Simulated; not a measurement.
# Fe5Th, PBE: a self-consistent calculation at fixed positions

Program: an electronic-structure code (development build), plane waves with its own PAW datasets. The cell matches entry 1523005 of the Crystallography Open Database, at 0.971 times its volume per atom.

## Input

Lengths are in Å, energies in eV and positions fractional. Keys for the starting density, mixing and convergence are left out.

```yaml
crystal:
  lattice:
    - [5.071353, 0.0, 0.0]
    - [-2.535677, 4.391925, 0.0]
    - [0.0, 0.0, 4.012717]
  atoms:
    - { symbol: Fe, position: [0.3333, 0.6667, 0.0] }
    - { symbol: Fe, position: [0.6666, 0.3333, 0.0] }
    - { symbol: Fe, position: [0.5, 0.0, 0.5] }
    - { symbol: Fe, position: [0.5, 0.5, 0.5] }
    - { symbol: Fe, position: [0.0, 0.5, 0.5] }
    - { symbol: Th, position: [0.0, 0.0, 0.0] }
kpoints:
  mp_grid: { grid: [4, 4, 5], shift: [0.0, 0.0, 0.5] }
magnetization:
  spin_polarized: false
scf:
  occupations: { method: fermi_dirac }
  lower_state_search: "off"
hamiltonian:
  pseudopotentials: { kind: paw }
  xc: pbe
basis:
  ecutwfc: 420
```

## Result

- Free energy: -35635.0294 eV per cell, -5939.1716 eV per atom (its zero depends on the PAW datasets)
- Energy extrapolated to zero smearing: -35634.7491 eV per cell
- Valence electrons: 92
- k-points at the start of the run: 21
- Spin: not polarised

Electrons near each atom are the smooth valence density's integral over a sphere (radii in Å: Fe 1.40, Th 1.40). The spheres may overlap, only waves up to 11 Å⁻¹ are summed, and the values aren't ionic charges.

| Atom | Electrons |
|---|---|
| Fe 1 | 15.96 |
| Fe 2 | 15.96 |
| Fe 3 | 15.92 |
| Fe 4 | 15.93 |
| Fe 5 | 15.93 |
| Th 6 | 8.64 |

Long-wave Fourier components of the smooth valence density, as its integral over the cell times exp(-iG·r), in electrons:

| h k l | d, Å | Re | Im |
|---|---|---|---|
| 0 1 0 | 4.392 | -20.2 | 0.00 |
| 1 0 0 | 4.392 | -20.2 | 0.00 |
| 1 -1 0 | 4.392 | -20.2 | 0.00 |
| 0 0 1 | 4.013 | -6.92 | 0.00 |
| 0 1 1 | 2.962 | 3.72 | 0.00 |
| 0 1 -1 | 2.962 | 3.72 | 0.00 |
| 1 0 1 | 2.962 | 3.71 | 0.00 |
| 1 0 -1 | 2.962 | 3.71 | 0.00 |
| 1 -1 1 | 2.962 | 3.71 | 0.00 |
| 1 -1 -1 | 2.962 | 3.71 | 0.00 |
| 1 1 0 | 2.536 | 12.7 | 0.01 |
| 1 -2 0 | 2.536 | 12.7 | 0.01 |
| 2 -1 0 | 2.536 | 12.7 | 0.01 |
| 0 2 0 | 2.196 | 19.7 | 0.00 |

This state isn't known to be the ground state.
